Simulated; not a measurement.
# Ca2Cr2O8, a composed functional: a self-consistent calculation at fixed positions

Program: an electronic-structure code (development build), plane waves with its own PAW datasets. The cell is a known structure type with other elements put in, at an estimated volume. It was generated, and needn't be a real material.

## Input

Lengths are in Å, energies in eV and positions fractional. Keys for the starting density, mixing and convergence are left out.

```yaml
crystal:
  lattice:
    - [2.98166503, 4.51271715, 0.0]
    - [2.98166503, -4.51271715, 0.0]
    - [0.0, 0.0, -6.95981233]
  atoms:
    - { symbol: Ca, position: [0.0, 0.0, 0.0] }
    - { symbol: Ca, position: [0.0, 0.0, 0.5] }
    - { symbol: Cr, position: [0.36038, 0.63962, 0.75] }
    - { symbol: Cr, position: [0.63962, 0.36038, 0.25] }
    - { symbol: O, position: [0.2474, 0.7526, 0.9586] }
    - { symbol: O, position: [0.7526, 0.2474, 0.4586] }
    - { symbol: O, position: [0.7526, 0.2474, 0.0414] }
    - { symbol: O, position: [0.2474, 0.7526, 0.5414] }
    - { symbol: O, position: [0.7188, 0.7738, 0.75] }
    - { symbol: O, position: [0.2812, 0.2262, 0.25] }
    - { symbol: O, position: [0.7738, 0.7188, 0.25] }
    - { symbol: O, position: [0.2262, 0.2812, 0.75] }
kpoints:
  mp_grid: { grid: [4, 4, 3], shift: [0.5, 0.5, 0.5] }
magnetization:
  spin_polarized: false
scf:
  occupations: { method: fermi_dirac, width: 0.0606 }
  lower_state_search: "off"
hamiltonian:
  pseudopotentials: { kind: paw }
  xc: { exchange: pbe, correlation: lda }
basis:
  ecutwfc: 420
```

## Result

- Free energy: -15093.5035 eV per cell, -1257.7920 eV per atom (its zero depends on the PAW datasets)
- Energy extrapolated to zero smearing: -15093.5035 eV per cell
- Valence electrons: 96
- k-points at the start of the run: 12
- Spin: not polarised

Electrons near each atom are the smooth valence density's integral over a sphere (radii in Å: Ca 1.40, Cr 1.40, O 0.95). The spheres may overlap, only waves up to 11 Å⁻¹ are summed, and the values aren't ionic charges.

| Atom | Electrons |
|---|---|
| Ca 1 | 8.65 |
| Ca 2 | 8.65 |
| Cr 3 | 14.95 |
| Cr 4 | 14.95 |
| O 5 | 5.57 |
| O 6 | 5.57 |
| O 7 | 5.57 |
| O 8 | 5.57 |
| O 9 | 5.64 |
| O 10 | 5.64 |
| O 11 | 5.64 |
| O 12 | 5.64 |

Long-wave Fourier components of the smooth valence density, as its integral over the cell times exp(-iG·r), in electrons:

| h k l | d, Å | Re | Im |
|---|---|---|---|
| 0 1 0 | 4.975 | 0.37 | 0.00 |
| 1 0 0 | 4.975 | 0.37 | 0.00 |
| 1 -1 0 | 4.513 | 9.25 | 0.00 |
| 0 1 1 | 4.048 | -21.7 | 0.00 |
| 0 1 -1 | 4.048 | 21.7 | 0.00 |
| 1 0 1 | 4.048 | 21.7 | 0.00 |
| 1 0 -1 | 4.048 | -21.7 | 0.00 |
| 1 -1 1 | 3.786 | -27.0 | 0.00 |
| 1 -1 -1 | 3.786 | 27.0 | 0.00 |
| 0 0 2 | 3.480 | -10.0 | 0.00 |
| 1 1 0 | 2.982 | 29.3 | 0.00 |
| 0 1 2 | 2.852 | 22.9 | 0.00 |
| 0 1 -2 | 2.852 | 22.9 | 0.00 |
| 1 0 2 | 2.852 | 22.9 | 0.00 |

This state isn't known to be the ground state.
